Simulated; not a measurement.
# La2PdO4, r2SCAN: a self-consistent calculation at fixed positions

Program: an electronic-structure code (development build), plane waves with its own PAW datasets. The cell is strained, with displaced atoms. It was generated, and needn't be a real material.

## Input

Lengths are in Å, energies in eV and positions fractional. Keys for the starting density, mixing and convergence are left out.

```yaml
crystal:
  lattice:
    - [-0.014249, 4.096705, 0.018342]
    - [4.087883, -0.014249, -0.003726]
    - [2.042615, 2.012687, -6.390535]
  atoms:
    - { symbol: La, position: [0.333588, 0.365169, 0.30111] }
    - { symbol: La, position: [0.664357, 0.637964, 0.705544] }
    - { symbol: Pd, position: [0.972334, 0.005499, 0.001701] }
    - { symbol: O, position: [0.497081, 0.011817, 0.988685] }
    - { symbol: O, position: [0.015209, 0.503943, 0.00163] }
    - { symbol: O, position: [0.741846, 0.254919, 0.490394] }
    - { symbol: O, position: [0.251833, 0.739555, 0.500368] }
kpoints:
  mp_grid: { grid: [5, 5, 3], shift: [0.0, 0.0, 0.5] }
magnetization:
  spin_polarized: false
scf:
  occupations: { method: fermi_dirac }
  lower_state_search: "off"
hamiltonian:
  pseudopotentials: { kind: paw }
  xc: r2scan
basis:
  ecutwfc: 500
```

## Result

- Free energy: -21798.6105 eV per cell, -3114.0872 eV per atom (its zero depends on the PAW datasets)
- Energy extrapolated to zero smearing: -21798.5902 eV per cell
- Valence electrons: 64
- k-points at the start of the run: 38
- Spin: not polarised

Electrons near each atom are the smooth valence density's integral over a sphere (radii in Å: La 1.40, Pd 1.40, O 0.95). The spheres may overlap, only waves up to 11 Å⁻¹ are summed, and the values aren't ionic charges.

| Atom | Electrons |
|---|---|
| La 1 | 8.24 |
| La 2 | 8.18 |
| Pd 3 | 17.49 |
| O 4 | 5.68 |
| O 5 | 5.67 |
| O 6 | 5.71 |
| O 7 | 5.72 |

Long-wave Fourier components of the smooth valence density, as the integral over the cell of the density times exp(-iG·r), in electrons:

| h k l | d, Å | Re | Im |
|---|---|---|---|
| 0 0 1 | 6.398 | 10.9 | -0.07 |
| 1 0 0 | 3.912 | 7.19 | 1.73 |
| 0 1 1 | 3.896 | 7.67 | -0.25 |
| 0 1 0 | 3.892 | 5.52 | -0.67 |
| 1 0 1 | 3.891 | 6.30 | 1.35 |
| 0 0 2 | 3.199 | 23.5 | 1.19 |
| 1 0 -1 | 2.968 | 18.9 | 2.16 |
| 0 1 2 | 2.954 | 19.1 | -0.50 |
| 0 1 -1 | 2.949 | 19.2 | -0.79 |
| 1 0 2 | 2.941 | 17.4 | 0.18 |
| 1 -1 0 | 2.904 | 0.76 | 2.38 |
| 1 1 1 | 2.884 | 0.98 | 1.20 |
| 1 -1 -1 | 2.652 | 7.39 | 2.14 |
| 1 -1 1 | 2.637 | 9.64 | 1.98 |

This state isn't known to be the ground state.
